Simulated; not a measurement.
# GdAl3, PBE: a self-consistent calculation at fixed positions

Program: an electronic-structure code (development build), plane waves with its own PAW datasets. The cell is a known structure type with other elements put in, then strained and with its atoms displaced. It was generated, and needn't be a real material.

## Input

Lengths are in Å, energies in eV and positions fractional. Keys for the starting density, mixing and convergence are left out.

```yaml
crystal:
  lattice:
    - [4.330256, -0.008215, 0.013931]
    - [-0.008215, 4.38689, -0.011726]
    - [0.013931, -0.011726, 4.342757]
  atoms:
    - { symbol: Gd, position: [0.023322, 0.053209, 0.962653] }
    - { symbol: Al, position: [0.124294, 0.549784, 0.507846] }
    - { symbol: Al, position: [0.488392, 0.00212, 0.417756] }
    - { symbol: Al, position: [0.51003, 0.542422, 0.038128] }
kpoints:
  mp_grid: { grid: [4, 4, 4], shift: [0.0, 0.0, 0.0] }
magnetization:
  spin_polarized: false
scf:
  occupations: { method: fermi_dirac }
  lower_state_search: "off"
hamiltonian:
  pseudopotentials: { kind: paw }
  xc: pbe
basis:
  ecutwfc: 420
```

## Result

- Free energy: -10938.6345 eV per cell, -2734.6586 eV per atom (its zero depends on the PAW datasets)
- Energy extrapolated to zero smearing: -10938.2334 eV per cell
- Valence electrons: 27
- k-points at the start of the run: 36
- Spin: not polarised

Electrons near each atom are the smooth valence density's integral over a sphere (radii in Å: Gd 1.40, Al 1.40). The spheres may overlap, only waves up to 11 Å⁻¹ are summed, and the values aren't ionic charges.

| Atom | Electrons |
|---|---|
| Gd 1 | 15.98 |
| Al 2 | 2.08 |
| Al 3 | 2.13 |
| Al 4 | 2.08 |

Long-wave Fourier components of the smooth valence density, as its integral over the cell times exp(-iG·r), in electrons:

| h k l | d, Å | Re | Im |
|---|---|---|---|
| 0 1 0 | 4.387 | 11.6 | -3.67 |
| 0 0 1 | 4.343 | 11.9 | 2.18 |
| 1 0 0 | 4.330 | 11.6 | -3.00 |
| 0 1 -1 | 3.095 | 8.53 | -5.62 |
| 1 -1 0 | 3.087 | 10.0 | 2.32 |
| 0 1 1 | 3.078 | 10.2 | -1.30 |
| 1 0 1 | 3.076 | 10.2 | 1.87 |
| 1 1 0 | 3.076 | 9.20 | -4.69 |
| 1 0 -1 | 3.057 | 9.42 | -3.95 |
| 1 -1 1 | 2.526 | 8.44 | 3.65 |
| 1 1 1 | 2.511 | 8.72 | -2.21 |
| 1 1 -1 | 2.509 | 6.87 | -5.89 |
| 1 -1 -1 | 2.506 | 9.04 | -0.44 |
| 0 2 0 | 2.193 | 5.70 | -4.56 |

This state isn't known to be the ground state.
